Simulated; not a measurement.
# Pt2Dy, a composed functional: a self-consistent calculation at fixed positions

Program: an electronic-structure code (development build), plane waves with its own PAW datasets. The cell is a known structure type with other elements put in, at an estimated volume. It was generated, and needn't be a real material.

## Input

Lengths are in Å, energies in eV and positions fractional. Keys for the starting density, mixing and convergence are left out.

```yaml
crystal:
  lattice:
    - [3.878979, 0.0, 0.0]
    - [-1.939489, 3.359297, 0.0]
    - [0.0, 0.0, 4.16256]
  atoms:
    - { symbol: Pt, position: [0.3333, 0.6667, 0.5] }
    - { symbol: Pt, position: [0.6666, 0.3333, 0.5] }
    - { symbol: Dy, position: [0.0, 0.0, 0.0] }
kpoints:
  mp_grid: { grid: [5, 5, 4], shift: [0.0, 0.0, 0.5] }
magnetization:
  spin_polarized: false
scf:
  occupations: { method: fermi_dirac }
  lower_state_search: standard
hamiltonian:
  pseudopotentials: { kind: paw }
  xc: { exchange: r2scan, correlation: pbesol }
basis:
  ecutwfc: 500
```

## Result

- Free energy: -35725.9995 eV per cell, -11908.6665 eV per atom (its zero depends on the PAW datasets)
- Energy extrapolated to zero smearing: -35725.8369 eV per cell
- Valence electrons: 56
- k-points at the start of the run: 50 (the crystal's symmetry wasn't imposed)
- Spin: not polarised

Electrons near each atom are the smooth valence density's integral over a sphere (radii in Å: Pt 1.40, Dy 1.40). The spheres may overlap, only waves up to 11 Å⁻¹ are summed, and the values aren't ionic charges.

| Atom | Electrons |
|---|---|
| Pt 1 | 18.05 |
| Pt 2 | 18.05 |
| Dy 3 | 17.91 |

Long-wave Fourier components of the smooth valence density, as its integral over the cell times exp(-iG·r), in electrons:

| h k l | d, Å | Re | Im |
|---|---|---|---|
| 0 0 1 | 4.163 | -12.2 | 0.00 |
| 0 1 0 | 3.359 | 1.63 | 0.00 |
| 1 0 0 | 3.359 | 1.62 | 0.00 |
| 1 -1 0 | 3.359 | 1.62 | 0.00 |
| 0 1 1 | 2.614 | 20.8 | 0.00 |
| 0 1 -1 | 2.614 | 20.8 | 0.00 |
| 1 0 1 | 2.614 | 20.8 | 0.00 |
| 1 0 -1 | 2.614 | 20.8 | 0.00 |
| 1 -1 1 | 2.614 | 20.8 | 0.00 |
| 1 -1 -1 | 2.614 | 20.8 | 0.00 |
| 0 0 2 | 2.081 | 22.5 | 0.00 |
| 1 1 0 | 1.940 | 20.5 | 0.00 |
| 1 -2 0 | 1.940 | 20.5 | 0.00 |
| 2 -1 0 | 1.940 | 20.5 | 0.01 |

This state isn't known to be the ground state.
